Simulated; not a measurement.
# Ni6MnO8, PBE +U: a self-consistent calculation at fixed positions

Program: an electronic-structure code (development build), plane waves with its own PAW datasets. The cell matches entry 9013975 of the Crystallography Open Database, at 1.022 times its volume per atom.

## Input

Lengths are in Å, energies in eV and positions fractional. Keys for the starting density, mixing and convergence are left out.

```yaml
crystal:
  lattice:
    - [0.0, 4.19076712, 4.19076712]
    - [4.19076712, 0.0, 4.19076712]
    - [4.19076712, 4.19076712, 0.0]
  atoms:
    - { symbol: Ni, position: [0.5, 0.0, 0.0], spin: -2.0 }
    - { symbol: Ni, position: [0.5, 0.0, 0.5], spin: -2.0 }
    - { symbol: Ni, position: [0.0, 0.5, 0.5], spin: -2.0 }
    - { symbol: Ni, position: [0.0, 0.5, 0.0], spin: -2.0 }
    - { symbol: Ni, position: [0.5, 0.5, 0.0], spin: -2.0 }
    - { symbol: Ni, position: [0.0, 0.0, 0.5], spin: -2.0 }
    - { symbol: Mn, position: [0.0, 0.0, 0.0], spin: 4.5 }
    - { symbol: O, position: [0.25, 0.25, 0.25], spin: 0.0 }
    - { symbol: O, position: [0.75, 0.75, 0.75], spin: 0.0 }
    - { symbol: O, position: [0.769, 0.231, 0.231], spin: 0.0 }
    - { symbol: O, position: [0.231, 0.769, 0.231], spin: 0.0 }
    - { symbol: O, position: [0.231, 0.769, 0.769], spin: 0.0 }
    - { symbol: O, position: [0.769, 0.231, 0.769], spin: 0.0 }
    - { symbol: O, position: [0.231, 0.231, 0.769], spin: 0.0 }
    - { symbol: O, position: [0.769, 0.769, 0.231], spin: 0.0 }
kpoints:
  mp_grid: { grid: [4, 4, 4], shift: [0.0, 0.0, 0.0] }
magnetization:
  spin_polarized: true
scf:
  occupations: { method: fermi_dirac }
hamiltonian:
  pseudopotentials: { kind: paw }
  xc: pbe
  hubbard:
    projectors: all-electron-ortho-atomic
    sites:
      - { species: Mn, l: d, u_eff: 5.55 }
      - { species: Ni, l: d, u_eff: 3.83 }
basis:
  ecutwfc: 420
```

## Result

- Free energy: -43461.5850 eV per cell, -2897.4390 eV per atom (its zero depends on the PAW datasets)
- Energy extrapolated to zero smearing: -43461.5849 eV per cell
- Valence electrons: 171
- k-points at the start of the run: 36 (the crystal's symmetry wasn't imposed)
- Spin: collinear
- Total spin moment of the cell: about 3.0 μB

Electrons near each atom are the smooth valence density's integral over a sphere (radii in Å: Ni 1.38, Mn 1.40, O 0.95). The spheres may overlap, only waves up to 11 Å⁻¹ are summed, and the values aren't ionic charges. The spin moments are the program's own, from other spheres that don't overlap.

| Atom | Electrons | Spin moment, μB |
|---|---|---|
| Ni 1 | 17.56 | 1.61 |
| Ni 2 | 17.56 | -1.60 |
| Ni 3 | 17.56 | -1.60 |
| Ni 4 | 17.56 | 1.61 |
| Ni 5 | 17.56 | -1.60 |
| Ni 6 | 17.56 | 1.61 |
| Mn 7 | 15.59 | 2.95 |
| O 8 | 5.72 | 0.00 |
| O 9 | 5.72 | 0.00 |
| O 10 | 5.70 | -0.07 |
| O 11 | 5.70 | -0.07 |
| O 12 | 5.70 | -0.07 |
| O 13 | 5.70 | -0.07 |
| O 14 | 5.70 | -0.07 |
| O 15 | 5.70 | -0.07 |

Long-wave Fourier components of the smooth valence density, as its integral over the cell times exp(-iG·r), in electrons:

| h k l | d, Å | Re | Im |
|---|---|---|---|
| 0 0 1 | 4.839 | 16.4 | 0.00 |
| 0 1 0 | 4.839 | 16.4 | 0.00 |
| 1 0 0 | 4.839 | 16.4 | 0.00 |
| 1 1 1 | 4.839 | 16.4 | 0.00 |
| 0 1 1 | 4.191 | -18.2 | 0.00 |
| 1 0 1 | 4.191 | -18.2 | 0.00 |
| 1 1 0 | 4.191 | -18.2 | 0.00 |
| 0 1 -1 | 2.963 | -16.1 | 0.00 |
| 1 0 -1 | 2.963 | -16.1 | 0.00 |
| 1 1 2 | 2.963 | -16.1 | 0.00 |
| 1 2 1 | 2.963 | -16.1 | 0.00 |
| 1 -1 0 | 2.963 | -16.1 | 0.00 |
| 2 1 1 | 2.963 | -16.1 | 0.00 |
| 0 1 2 | 2.527 | 8.20 | 0.00 |

This state isn't known to be the ground state.
